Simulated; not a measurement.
# Tl2I6V2, PBEsol with spin-orbit coupling: a self-consistent calculation at fixed positions

Program: an electronic-structure code (development build), plane waves with its own PAW datasets. The cell is a known structure type with other elements put in, then strained and with its atoms displaced. It was generated, and needn't be a real material.

## Input

Lengths are in Å, energies in eV and positions fractional. Keys for the starting density, mixing and convergence are left out.

```yaml
crystal:
  lattice:
    - [4.007764, 6.88025, 0.069188]
    - [-4.19802, 6.990094, 0.021387]
    - [0.039858, 0.043604, 6.715335]
  atoms:
    - { symbol: Tl, position: [0.365722, 0.311196, 0.271146] }
    - { symbol: Tl, position: [0.684407, 0.649989, 0.725753] }
    - { symbol: I, position: [0.190128, 0.661213, 0.736677] }
    - { symbol: I, position: [0.343257, 0.821459, 0.251478] }
    - { symbol: I, position: [0.190378, 0.198002, 0.761497] }
    - { symbol: I, position: [0.833499, 0.320166, 0.220151] }
    - { symbol: I, position: [0.710928, 0.131154, 0.731714] }
    - { symbol: I, position: [0.775495, 0.850972, 0.210011] }
    - { symbol: V, position: [0.006878, 0.008654, 0.987453] }
    - { symbol: V, position: [0.016014, 0.975021, 0.45558] }
kpoints:
  mp_grid: { grid: [3, 3, 3], shift: [0.5, 0.5, 0.0] }
magnetization:
  noncollinear: true
  spin_orbit: true
scf:
  occupations: { method: fermi_dirac }
hamiltonian:
  pseudopotentials: { kind: paw_fr }
  xc: pbesol
basis:
  ecutwfc: 420
```

## Result

- Free energy: -73044.6112 eV per cell, -7304.4611 eV per atom (its zero depends on the PAW datasets)
- Energy extrapolated to zero smearing: -73044.3269 eV per cell
- Valence electrons: 154
- k-points at the start of the run: 14
- Spin: spinor wavefunctions, with every site's spin moment under 0.01 μB

Electrons near each atom are the smooth valence density's integral over a sphere (radii in Å: Tl 1.40, I 1.40, V 1.40). The spheres may overlap, only waves up to 11 Å⁻¹ are summed, and the values aren't ionic charges.

| Atom | Electrons |
|---|---|
| Tl 1 | 11.08 |
| Tl 2 | 11.08 |
| I 3 | 15.06 |
| I 4 | 15.10 |
| I 5 | 15.04 |
| I 6 | 15.09 |
| I 7 | 15.11 |
| I 8 | 15.04 |
| V 9 | 11.79 |
| V 10 | 11.78 |

Long-wave Fourier components of the smooth valence density, as its integral over the cell times exp(-iG·r), in electrons:

| h k l | d, Å | Re | Im |
|---|---|---|---|
| 0 1 0 | 7.146 | 28.9 | -0.62 |
| 1 0 0 | 6.977 | 20.6 | 2.14 |
| 1 1 0 | 6.933 | 24.2 | 0.32 |
| 0 0 1 | 6.715 | 1.80 | -1.76 |
| 0 1 -1 | 4.902 | -3.16 | 3.19 |
| 0 1 1 | 4.884 | 8.37 | -8.45 |
| 1 0 1 | 4.880 | 13.2 | 10.4 |
| 1 1 1 | 4.856 | -11.1 | -6.88 |
| 1 0 -1 | 4.798 | -4.94 | -1.41 |
| 1 1 -1 | 4.792 | 7.79 | -0.94 |
| 1 -1 0 | 4.101 | 11.9 | 10.1 |
| 1 2 0 | 4.074 | 13.8 | 8.96 |
| 2 1 0 | 3.981 | 15.7 | -3.91 |
| 0 2 0 | 3.573 | -23.4 | -0.18 |

A later search on this cell and these settings reached a lower state, so the state above isn't the ground state.
